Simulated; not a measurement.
# Ag4Bi4Se8, PBE: a self-consistent calculation at fixed positions

Program: an electronic-structure code (development build), plane waves with its own PAW datasets. The cell is strained, with displaced atoms. It was generated, and needn't be a real material.

## Input

Lengths are in Å, energies in eV and positions fractional. Keys for the starting density, mixing and convergence are left out.

```yaml
crystal:
  lattice:
    - [2.508577, -5.839934, -3.53915]
    - [0.011687, 4.458791, -7.148932]
    - [5.870687, 4.036819, -0.027898]
  atoms:
    - { symbol: Ag, position: [0.995599, 0.053081, 0.989132] }
    - { symbol: Ag, position: [0.996758, 0.495298, 0.007141] }
    - { symbol: Ag, position: [0.518854, 0.308295, 0.978335] }
    - { symbol: Ag, position: [0.50926, 0.768562, 0.998426] }
    - { symbol: Bi, position: [0.268876, 0.140573, 0.538509] }
    - { symbol: Bi, position: [0.2579, 0.625683, 0.515682] }
    - { symbol: Bi, position: [0.748715, 0.393077, 0.488671] }
    - { symbol: Bi, position: [0.706777, 0.891388, 0.471775] }
    - { symbol: Se, position: [0.11967, 0.291407, 0.749256] }
    - { symbol: Se, position: [0.136725, 0.777114, 0.818753] }
    - { symbol: Se, position: [0.613078, 0.050828, 0.810949] }
    - { symbol: Se, position: [0.649381, 0.562565, 0.763293] }
    - { symbol: Se, position: [0.355113, 0.478579, 0.224401] }
    - { symbol: Se, position: [0.357157, 0.957019, 0.220191] }
    - { symbol: Se, position: [0.850468, 0.150758, 0.275056] }
    - { symbol: Se, position: [0.895658, 0.689749, 0.219643] }
kpoints:
  mp_grid: { grid: [3, 3, 3], shift: [0.5, 0.0, 0.0] }
magnetization:
  spin_polarized: false
scf:
  occupations: { method: fermi_dirac }
  lower_state_search: "off"
hamiltonian:
  pseudopotentials: { kind: paw }
  xc: pbe
basis:
  ecutwfc: 420
```

## Result

- Free energy: -123703.1360 eV per cell, -7731.4460 eV per atom (its zero depends on the PAW datasets)
- Energy extrapolated to zero smearing: -123703.1202 eV per cell
- Valence electrons: 264
- k-points at the start of the run: 14
- Spin: not polarised

Electrons near each atom are the smooth valence density's integral over a sphere (radii in Å: Ag 1.40, Bi 1.40, Se 1.40). The spheres may overlap, only waves up to 11 Å⁻¹ are summed, and the values aren't ionic charges.

| Atom | Electrons |
|---|---|
| Ag 1 | 17.97 |
| Ag 2 | 17.96 |
| Ag 3 | 17.94 |
| Ag 4 | 17.98 |
| Bi 5 | 12.67 |
| Bi 6 | 12.60 |
| Bi 7 | 12.60 |
| Bi 8 | 12.72 |
| Se 9 | 15.11 |
| Se 10 | 14.88 |
| Se 11 | 14.97 |
| Se 12 | 15.03 |
| Se 13 | 14.91 |
| Se 14 | 14.89 |
| Se 15 | 15.05 |
| Se 16 | 14.88 |

Long-wave Fourier components of the smooth valence density, as the integral over the cell of the density times exp(-iG·r), in electrons:

| h k l | d, Å | Re | Im |
|---|---|---|---|
| 0 1 0 | 8.019 | -4.37 | -0.86 |
| 1 0 0 | 7.164 | -2.98 | 1.52 |
| 0 0 1 | 6.684 | 36.9 | 2.54 |
| 0 1 1 | 6.144 | 6.97 | 1.60 |
| 1 1 0 | 5.459 | 0.51 | -3.79 |
| 1 0 -1 | 5.374 | -1.59 | 3.19 |
| 1 -1 0 | 5.233 | -5.44 | 9.05 |
| 1 -1 -1 | 4.987 | -7.39 | -6.26 |
| 1 0 1 | 4.512 | 5.38 | -3.37 |
| 0 1 -1 | 4.500 | -7.74 | 8.12 |
| 1 1 1 | 4.396 | 13.5 | -4.56 |
| 1 1 -1 | 4.077 | -3.73 | 5.34 |
| 0 2 1 | 4.026 | 1.34 | -10.5 |
| 0 2 0 | 4.009 | 9.26 | -12.0 |

This state isn't known to be the ground state.
